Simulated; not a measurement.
# Zn2GaCuS4, r2SCAN: a self-consistent calculation at fixed positions

Program: an electronic-structure code (development build), plane waves with its own PAW datasets. The cell is disordered. It was generated, and needn't be a real material.

## Input

Lengths are in Å, energies in eV and positions fractional. Keys for the starting density, mixing and convergence are left out.

```yaml
crystal:
  lattice:
    - [4.789396, -0.387512, 0.677403]
    - [0.493394, 5.538974, 0.617051]
    - [-0.813047, 0.732233, 6.452112]
  atoms:
    - { symbol: Zn, position: [0.521795, 0.645853, 0.076285] }
    - { symbol: Zn, position: [0.173549, 0.914687, 0.326389] }
    - { symbol: Ga, position: [0.176499, 0.487443, 0.772193] }
    - { symbol: Cu, position: [0.677458, 0.642012, 0.515829] }
    - { symbol: S, position: [0.018417, 0.411475, 0.228835] }
    - { symbol: S, position: [0.843443, 0.110697, 0.97999] }
    - { symbol: S, position: [0.799211, 0.126201, 0.56926] }
    - { symbol: S, position: [0.308407, 0.004742, 0.74795] }
kpoints:
  mp_grid: { grid: [4, 4, 3], shift: [0.0, 0.5, 0.5] }
magnetization:
  spin_polarized: false
scf:
  occupations: { method: methfessel_paxton, width: 0.0103 }
  lower_state_search: "off"
hamiltonian:
  pseudopotentials: { kind: paw }
  xc: r2scan
basis:
  ecutwfc: 500
```

## Result

- Free energy: -20691.5659 eV per cell, -2586.4457 eV per atom (its zero depends on the PAW datasets)
- Energy extrapolated to zero smearing: -20691.5659 eV per cell
- Valence electrons: 80
- k-points at the start of the run: 24
- Spin: not polarised

Electrons near each atom are the smooth valence density's integral over a sphere (radii in Å: Zn 1.40, Ga 1.40, Cu 1.40, S 1.32). The spheres may overlap, only waves up to 11 Å⁻¹ are summed, and the values aren't ionic charges.

| Atom | Electrons |
|---|---|
| Zn 1 | 10.79 |
| Zn 2 | 10.81 |
| Ga 3 | 11.61 |
| Cu 4 | 18.00 |
| S 5 | 5.05 |
| S 6 | 5.02 |
| S 7 | 4.98 |
| S 8 | 5.02 |

Long-wave Fourier components of the smooth valence density, as its integral over the cell times exp(-iG·r), in electrons:

| h k l | d, Å | Re | Im |
|---|---|---|---|
| 0 0 1 | 6.400 | -10.3 | 1.48 |
| 0 1 0 | 5.471 | -12.0 | 17.4 |
| 1 0 0 | 4.851 | -1.48 | 0.86 |
| 0 1 1 | 4.667 | 6.98 | -15.9 |
| 1 0 1 | 3.868 | 0.77 | -10.5 |
| 1 0 -1 | 3.864 | -3.05 | -10.8 |
| 0 1 -1 | 3.787 | -7.02 | -0.76 |
| 1 1 0 | 3.671 | 2.55 | -20.6 |
| 1 -1 0 | 3.590 | 11.8 | 8.14 |
| 1 1 1 | 3.398 | -7.35 | -1.43 |
| 1 -1 -1 | 3.330 | 1.21 | 18.8 |
| 0 0 2 | 3.200 | 4.72 | -2.71 |
| 0 1 2 | 3.054 | -1.55 | 20.9 |
| 1 1 -1 | 3.007 | 18.9 | 20.2 |

This state isn't known to be the ground state.
